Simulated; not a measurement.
# Ca2H2Br2, r2SCAN with spin-orbit coupling: a self-consistent calculation at fixed positions

Program: an electronic-structure code (development build), plane waves with its own PAW datasets. The cell is a known structure type with other elements put in, at an estimated volume. It was generated, and needn't be a real material.

## Input

Lengths are in Å, energies in eV and positions fractional. Keys for the starting density, mixing and convergence are left out.

```yaml
crystal:
  lattice:
    - [3.86979, 0.0, 0.0]
    - [0.0, 3.86979, 0.0]
    - [0.0, 0.0, 8.499089]
  atoms:
    - { symbol: Ca, position: [0.0, 0.5, 0.16] }
    - { symbol: Ca, position: [0.5, 0.0, 0.84] }
    - { symbol: H, position: [0.0, 0.0, 0.0] }
    - { symbol: H, position: [0.5, 0.5, 0.0] }
    - { symbol: Br, position: [0.0, 0.5, 0.675] }
    - { symbol: Br, position: [0.5, 0.0, 0.325] }
kpoints:
  mp_grid: { grid: [5, 5, 2], shift: [0.0, 0.0, 0.0] }
magnetization:
  noncollinear: true
  spin_orbit: true
scf:
  occupations: { method: cold, width: 0.0156 }
hamiltonian:
  pseudopotentials: { kind: paw_fr }
  xc: r2scan
basis:
  ecutwfc: 500
```

## Result

- Free energy: -9262.0584 eV per cell, -1543.6764 eV per atom (its zero depends on the PAW datasets)
- Energy extrapolated to zero smearing: -9262.0584 eV per cell
- Valence electrons: 36
- k-points at the start of the run: 12
- Spin: spinor wavefunctions, with every site's spin moment under 0.01 μB

Electrons near each atom are the smooth valence density's integral over a sphere (radii in Å: Ca 1.40, H 0.66, Br 1.40). The spheres may overlap, only waves up to 11 Å⁻¹ are summed, and the values aren't ionic charges.

| Atom | Electrons |
|---|---|
| Ca 1 | 8.35 |
| Ca 2 | 8.35 |
| H 3 | 0.67 |
| H 4 | 0.67 |
| Br 5 | 6.13 |
| Br 6 | 6.13 |

Long-wave Fourier components of the smooth valence density, as its integral over the cell times exp(-iG·r), in electrons:

| h k l | d, Å | Re | Im |
|---|---|---|---|
| 0 0 1 | 8.499 | 5.92 | 0.00 |
| 0 0 2 | 4.250 | -9.38 | 0.00 |
| 0 1 1 | 3.522 | 0.00 | 3.87 |
| 0 1 -1 | 3.522 | 0.00 | -3.87 |
| 1 0 1 | 3.522 | 0.00 | -3.87 |
| 1 0 -1 | 3.522 | 0.00 | 3.87 |
| 0 1 2 | 2.861 | 0.00 | 14.0 |
| 0 1 -2 | 2.861 | 0.00 | -14.0 |
| 1 0 2 | 2.861 | 0.00 | -14.0 |
| 1 0 -2 | 2.861 | 0.00 | 14.0 |
| 0 0 3 | 2.833 | -4.07 | 0.00 |
| 1 1 0 | 2.736 | -13.5 | 0.00 |
| 1 -1 0 | 2.736 | -13.5 | 0.00 |
| 1 1 1 | 2.605 | -1.98 | 0.00 |

This state isn't known to be the ground state.
